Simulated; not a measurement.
# Mg2NiCe, PBE: a self-consistent calculation at fixed positions

Program: an electronic-structure code (development build), plane waves with its own PAW datasets. The cell is a known structure type with other elements put in, then strained and with its atoms displaced. It was generated, and needn't be a real material.

## Input

Lengths are in Å, energies in eV and positions fractional. Keys for the starting density, mixing and convergence are left out.

```yaml
crystal:
  lattice:
    - [-0.078151, 3.71333, 3.603322]
    - [3.636366, -0.063439, 3.588609]
    - [3.643438, 3.705689, -0.070511]
  atoms:
    - { symbol: Mg, position: [0.244126, 0.250439, 0.245632] }
    - { symbol: Mg, position: [0.77107, 0.755584, 0.729611] }
    - { symbol: Ni, position: [0.49563, 0.505205, 0.491991] }
    - { symbol: Ce, position: [0.993099, 0.001098, 0.017277] }
kpoints:
  mp_grid: { grid: [4, 4, 4], shift: [0.5, 0.5, 0.0] }
magnetization:
  spin_polarized: false
scf:
  occupations: { method: fermi_dirac }
  lower_state_search: "off"
hamiltonian:
  pseudopotentials: { kind: paw }
  xc: pbe
basis:
  ecutwfc: 420
```

## Result

- Free energy: -16261.8940 eV per cell, -4065.4735 eV per atom (its zero depends on the PAW datasets)
- Energy extrapolated to zero smearing: -16261.7286 eV per cell
- Valence electrons: 50
- k-points at the start of the run: 32
- Spin: not polarised

Electrons near each atom are the smooth valence density's integral over a sphere (radii in Å: Mg 1.40, Ni 1.38, Ce 1.40). The spheres may overlap, only waves up to 11 Å⁻¹ are summed, and the values aren't ionic charges.

| Atom | Electrons |
|---|---|
| Mg 1 | 8.90 |
| Mg 2 | 8.90 |
| Ni 3 | 17.06 |
| Ce 4 | 9.34 |

Long-wave Fourier components of the smooth valence density, as its integral over the cell times exp(-iG·r), in electrons:

| h k l | d, Å | Re | Im |
|---|---|---|---|
| 1 0 0 | 4.291 | -7.06 | -0.18 |
| 0 0 1 | 4.280 | -9.30 | -1.64 |
| 0 1 0 | 4.267 | -8.18 | 0.46 |
| 1 1 1 | 4.171 | -9.36 | -1.22 |
| 1 0 1 | 3.740 | 5.55 | 0.28 |
| 0 1 1 | 3.678 | 5.46 | -1.35 |
| 1 1 0 | 3.630 | 5.49 | 1.16 |
| 1 -1 0 | 2.648 | 29.5 | 0.56 |
| 0 1 -1 | 2.625 | 29.2 | -1.97 |
| 1 0 -1 | 2.615 | 29.0 | -1.40 |
| 1 1 2 | 2.597 | 29.0 | 1.75 |
| 2 1 1 | 2.585 | 28.9 | 0.33 |
| 1 2 1 | 2.554 | 28.8 | -0.21 |
| 1 -1 1 | 2.263 | -8.67 | -1.40 |

This state isn't known to be the ground state.
